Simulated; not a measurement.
# BrSr2N, r2SCAN: a self-consistent calculation at fixed positions

Program: an electronic-structure code (development build), plane waves with its own PAW datasets. The cell is a known structure type with other elements put in, then strained and with its atoms displaced. It was generated, and needn't be a real material.

## Input

Lengths are in Å, energies in eV and positions fractional. Keys for the starting density, mixing and convergence are left out.

```yaml
crystal:
  lattice:
    - [1.897834, 3.327709, 0.007498]
    - [-1.941687, 3.353028, 0.003486]
    - [-1.919362, 1.138296, 7.350742]
  atoms:
    - { symbol: Br, position: [0.976878, 0.99665, 0.002898] }
    - { symbol: Sr, position: [0.251695, 0.412886, 0.853636] }
    - { symbol: Sr, position: [0.763698, 0.52963, 0.179754] }
    - { symbol: "N", position: [0.531028, 0.985781, 0.499135] }
kpoints:
  mp_grid: { grid: [6, 6, 3], shift: [0.5, 0.0, 0.5] }
magnetization:
  spin_polarized: false
scf:
  occupations: { method: fermi_dirac, width: 0.0314 }
  lower_state_search: "off"
hamiltonian:
  pseudopotentials: { kind: paw }
  xc: r2scan
basis:
  ecutwfc: 500
```

## Result

- Free energy: -10281.7261 eV per cell, -2570.4315 eV per atom (its zero depends on the PAW datasets)
- Energy extrapolated to zero smearing: -10281.7148 eV per cell
- Valence electrons: 32
- k-points at the start of the run: 54
- Spin: not polarised

Electrons near each atom are the smooth valence density's integral over a sphere (radii in Å: Br 1.40, Sr 1.40, N 1.02). The spheres may overlap, only waves up to 11 Å⁻¹ are summed, and the values aren't ionic charges.

| Atom | Electrons |
|---|---|
| Br 1 | 6.90 |
| Sr 2 | 8.56 |
| Sr 3 | 8.44 |
| N 4 | 4.24 |

Long-wave Fourier components of the smooth valence density, as the integral over the cell of the density times exp(-iG·r), in electrons:

| h k l | d, Å | Re | Im |
|---|---|---|---|
| 0 0 1 | 7.351 | 9.88 | -1.06 |
| 0 0 2 | 3.675 | 2.85 | 0.98 |
| 0 1 1 | 3.310 | -2.15 | -0.49 |
| 1 1 0 | 3.301 | -4.41 | 0.41 |
| 1 0 0 | 3.275 | 0.08 | 1.17 |
| 0 1 0 | 3.204 | -2.48 | -1.31 |
| 1 1 1 | 3.200 | -3.24 | -0.15 |
| 1 0 -1 | 3.167 | -1.68 | -0.66 |
| 0 1 2 | 2.861 | 12.3 | 0.08 |
| 1 1 -1 | 2.853 | 10.6 | 1.31 |
| 1 0 1 | 2.842 | 13.2 | -1.39 |
| 1 1 2 | 2.667 | -5.66 | 0.95 |
| 0 1 -1 | 2.667 | -6.64 | -1.93 |
| 1 0 -2 | 2.643 | -7.64 | -0.14 |

This state isn't known to be the ground state.
